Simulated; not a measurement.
# Al11Cd4, PBE: a self-consistent calculation at fixed positions

Program: an electronic-structure code (development build), plane waves with its own PAW datasets. The cell is a known structure type with other elements put in, at an estimated volume. It was generated, and needn't be a real material.

## Input

Lengths are in Å, energies in eV and positions fractional. Keys for the starting density, mixing and convergence are left out.

```yaml
crystal:
  lattice:
    - [5.469683, 0.0, 0.0]
    - [-2.479908, 9.203711, 0.0]
    - [-0.98537, -0.201793, 5.328341]
  atoms:
    - { symbol: Al, position: [0.7196, 0.3702, 0.1802] }
    - { symbol: Al, position: [0.2804, 0.6298, 0.8198] }
    - { symbol: Al, position: [0.0, 0.0, 0.0] }
    - { symbol: Al, position: [0.8932, 0.1242, 0.4833] }
    - { symbol: Al, position: [0.1068, 0.8758, 0.5167] }
    - { symbol: Cd, position: [0.85543, 0.39943, 0.69743] }
    - { symbol: Cd, position: [0.14457, 0.60057, 0.30257] }
    - { symbol: Al, position: [0.1705, 0.3214, 0.0547] }
    - { symbol: Al, position: [0.8295, 0.6786, 0.9453] }
    - { symbol: Al, position: [0.5327, 0.1255, 0.8439] }
    - { symbol: Al, position: [0.4673, 0.8745, 0.1561] }
    - { symbol: Cd, position: [0.38915, 0.13307, 0.33365] }
    - { symbol: Cd, position: [0.61085, 0.86693, 0.66635] }
    - { symbol: Al, position: [0.3316, 0.3717, 0.5738] }
    - { symbol: Al, position: [0.6684, 0.6283, 0.4262] }
kpoints:
  mp_grid: { grid: [4, 2, 4], shift: [0.5, 0.5, 0.5] }
magnetization:
  spin_polarized: false
scf:
  occupations: { method: cold, width: 0.0146 }
  lower_state_search: "off"
hamiltonian:
  pseudopotentials: { kind: paw }
  xc: pbe
basis:
  ecutwfc: 420
```

## Result

- Free energy: -38925.1498 eV per cell, -2595.0100 eV per atom (its zero depends on the PAW datasets)
- Energy extrapolated to zero smearing: -38925.1496 eV per cell
- Valence electrons: 113
- k-points at the start of the run: 16
- Spin: not polarised

Electrons near each atom are the smooth valence density's integral over a sphere (radii in Å: Al 1.40, Cd 1.40). The spheres may overlap, only waves up to 11 Å⁻¹ are summed, and the values aren't ionic charges.

| Atom | Electrons |
|---|---|
| Al 1 | 2.08 |
| Al 2 | 2.08 |
| Al 3 | 2.06 |
| Al 4 | 1.98 |
| Al 5 | 1.98 |
| Cd 6 | 19.01 |
| Cd 7 | 19.01 |
| Al 8 | 2.06 |
| Al 9 | 2.06 |
| Al 10 | 1.99 |
| Al 11 | 1.99 |
| Cd 12 | 19.09 |
| Cd 13 | 19.09 |
| Al 14 | 2.06 |
| Al 15 | 2.06 |

Long-wave Fourier components of the smooth valence density, as its integral over the cell times exp(-iG·r), in electrons:

| h k l | d, Å | Re | Im |
|---|---|---|---|
| 0 1 0 | 9.197 | -4.68 | 0.00 |
| 0 0 1 | 5.328 | -26.7 | 0.00 |
| 1 0 0 | 5.190 | -4.87 | 0.00 |
| 1 -1 0 | 5.133 | -31.7 | 0.00 |
| 0 1 -1 | 4.688 | 1.00 | 0.00 |
| 0 2 0 | 4.599 | 6.00 | 0.00 |
| 0 1 1 | 4.537 | -5.28 | 0.00 |
| 1 0 -1 | 4.119 | 45.1 | 0.00 |
| 1 1 0 | 4.084 | -31.1 | 0.00 |
| 1 -1 -1 | 4.038 | 28.1 | 0.00 |
| 1 -2 0 | 4.003 | 49.3 | 0.00 |
| 0 2 -1 | 3.548 | 48.2 | 0.00 |
| 1 1 -1 | 3.530 | -15.6 | 0.00 |
| 1 -1 1 | 3.430 | -9.11 | 0.00 |

This state isn't known to be the ground state.
